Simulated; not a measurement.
# NdP2Ni2, PBE: a self-consistent calculation at fixed positions

Program: an electronic-structure code (development build), plane waves with its own PAW datasets. The cell is strained, with displaced atoms. It was generated, and needn't be a real material.

## Input

Lengths are in Å, energies in eV and positions fractional. Keys for the starting density, mixing and convergence are left out.

```yaml
crystal:
  lattice:
    - [-0.066961, 3.985749, 0.047536]
    - [3.960325, -0.066961, 0.021714]
    - [1.920624, 1.902349, -4.760859]
  atoms:
    - { symbol: Nd, position: [0.006029, 0.001317, 0.017757] }
    - { symbol: P, position: [0.372414, 0.368831, 0.267017] }
    - { symbol: P, position: [0.619768, 0.624301, 0.752292] }
    - { symbol: Ni, position: [0.764076, 0.239106, 0.499063] }
    - { symbol: Ni, position: [0.236575, 0.755184, 0.496871] }
kpoints:
  mp_grid: { grid: [5, 5, 4], shift: [0.5, 0.5, 0.5] }
magnetization:
  spin_polarized: true
scf:
  occupations: { method: fermi_dirac, width: 0.0146 }
hamiltonian:
  pseudopotentials: { kind: paw }
  xc: pbe
basis:
  ecutwfc: 420
```

## Result

- Free energy: -20526.6788 eV per cell, -4105.3358 eV per atom (its zero depends on the PAW datasets)
- Energy extrapolated to zero smearing: -20526.6781 eV per cell
- Valence electrons: 60
- k-points at the start of the run: 50
- Spin: collinear
- Total spin moment of the cell: about 3.0 μB

Electrons near each atom are the smooth valence density's integral over a sphere (radii in Å: Nd 1.40, P 1.39, Ni 1.38). The spheres may overlap, only waves up to 11 Å⁻¹ are summed, and the values aren't ionic charges. The spin moments are the program's own, from other spheres that don't overlap.

| Atom | Electrons | Spin moment, μB |
|---|---|---|
| Nd 1 | 11.63 | 3.09 |
| P 2 | 4.94 | -0.02 |
| P 3 | 4.80 | -0.02 |
| Ni 4 | 18.03 | -0.06 |
| Ni 5 | 18.03 | -0.06 |

Long-wave Fourier components of the smooth valence density, as its integral over the cell times exp(-iG·r), in electrons:

| h k l | d, Å | Re | Im |
|---|---|---|---|
| 0 0 1 | 4.794 | -22.3 | -1.52 |
| 1 0 0 | 3.710 | 7.20 | -0.42 |
| 0 1 0 | 3.674 | 6.20 | -0.12 |
| 1 0 1 | 3.647 | 1.96 | -1.14 |
| 0 1 1 | 3.644 | 3.37 | -0.89 |
| 1 -1 0 | 2.857 | -17.1 | 0.36 |
| 1 1 1 | 2.761 | -17.5 | -1.72 |
| 1 0 -1 | 2.523 | 4.74 | 0.55 |
| 0 1 -1 | 2.501 | 5.19 | 0.65 |
| 0 1 2 | 2.473 | 7.25 | -1.25 |
| 1 0 2 | 2.464 | 8.75 | -1.36 |
| 1 -1 -1 | 2.464 | 29.0 | -0.41 |
| 1 -1 1 | 2.444 | 28.7 | -0.84 |
| 1 1 0 | 2.419 | 28.8 | 0.17 |

This state isn't known to be the ground state. An open f shell has many self-consistent states, and a run often ends in a higher one.
